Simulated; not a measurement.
# Rh2Pb4, r2SCAN0: a self-consistent calculation at fixed positions

Program: an electronic-structure code (development build), plane waves with its own PAW datasets. The cell matches entry 1523056 of the Crystallography Open Database, at 1.041 times its volume per atom.

## Input

Lengths are in Å, energies in eV and positions fractional. Keys for the starting density, mixing and convergence are left out.

```yaml
crystal:
  lattice:
    - [-3.37057551, 3.37057551, 2.96616726]
    - [3.37057551, -3.37057551, 2.96616726]
    - [3.37057551, 3.37057551, -2.96616726]
  atoms:
    - { symbol: Rh, position: [0.25, 0.25, 0.0], spin: 1.0 }
    - { symbol: Rh, position: [0.75, 0.75, 0.0], spin: 1.0 }
    - { symbol: Pb, position: [0.658, 0.158, 0.816] }
    - { symbol: Pb, position: [0.158, 0.342, 0.5] }
    - { symbol: Pb, position: [0.342, 0.842, 0.184] }
    - { symbol: Pb, position: [0.842, 0.658, 0.5] }
kpoints:
  mp_grid: { grid: [4, 4, 4], shift: [0, 0, 0] }
magnetization:
  spin_polarized: true
scf:
  occupations: { method: fermi_dirac, width: 0.0218 }
hamiltonian:
  pseudopotentials: { kind: paw }
  xc: r2scan0
basis:
  ecutwfc: 500
```

## Result

- Free energy: -60501.3539 eV per cell, -10083.5590 eV per atom (its zero depends on the PAW datasets)
- Energy extrapolated to zero smearing: -60501.3539 eV per cell
- Valence electrons: 90
- k-points at the start of the run: 13
- Spin: collinear, with every site's spin moment under 0.01 μB

Electrons near each atom are the smooth valence density's integral over a sphere (radii in Å: Rh 1.40, Pb 1.40). The spheres may overlap, only waves up to 11 Å⁻¹ are summed, and the values aren't ionic charges.

| Atom | Electrons |
|---|---|
| Rh 1 | 16.22 |
| Rh 2 | 16.22 |
| Pb 3 | 12.04 |
| Pb 4 | 12.04 |
| Pb 5 | 12.04 |
| Pb 6 | 12.04 |

Long-wave Fourier components of the smooth valence density, as its integral over the cell times exp(-iG·r), in electrons:

| h k l | d, Å | Re | Im |
|---|---|---|---|
| 1 -1 0 | 4.767 | 15.6 | 0.00 |
| 0 0 1 | 4.767 | 15.6 | 0.00 |
| 1 -1 1 | 3.371 | 10.1 | 0.00 |
| 1 -1 -1 | 3.371 | 10.1 | 0.00 |
| 1 1 -1 | 2.966 | 8.29 | 0.00 |
| 1 -2 0 | 2.688 | -20.3 | 0.00 |
| 1 -2 1 | 2.688 | 20.3 | 0.00 |
| 0 1 1 | 2.688 | 20.3 | 0.00 |
| 0 1 -2 | 2.688 | -20.3 | 0.00 |
| 1 0 1 | 2.688 | -20.3 | 0.00 |
| 1 0 -2 | 2.688 | 20.3 | 0.00 |
| 2 -1 0 | 2.688 | 20.3 | 0.00 |
| 2 -1 -1 | 2.688 | -20.3 | 0.00 |
| 0 2 -1 | 2.518 | -25.5 | 0.00 |

This state isn't known to be the ground state.
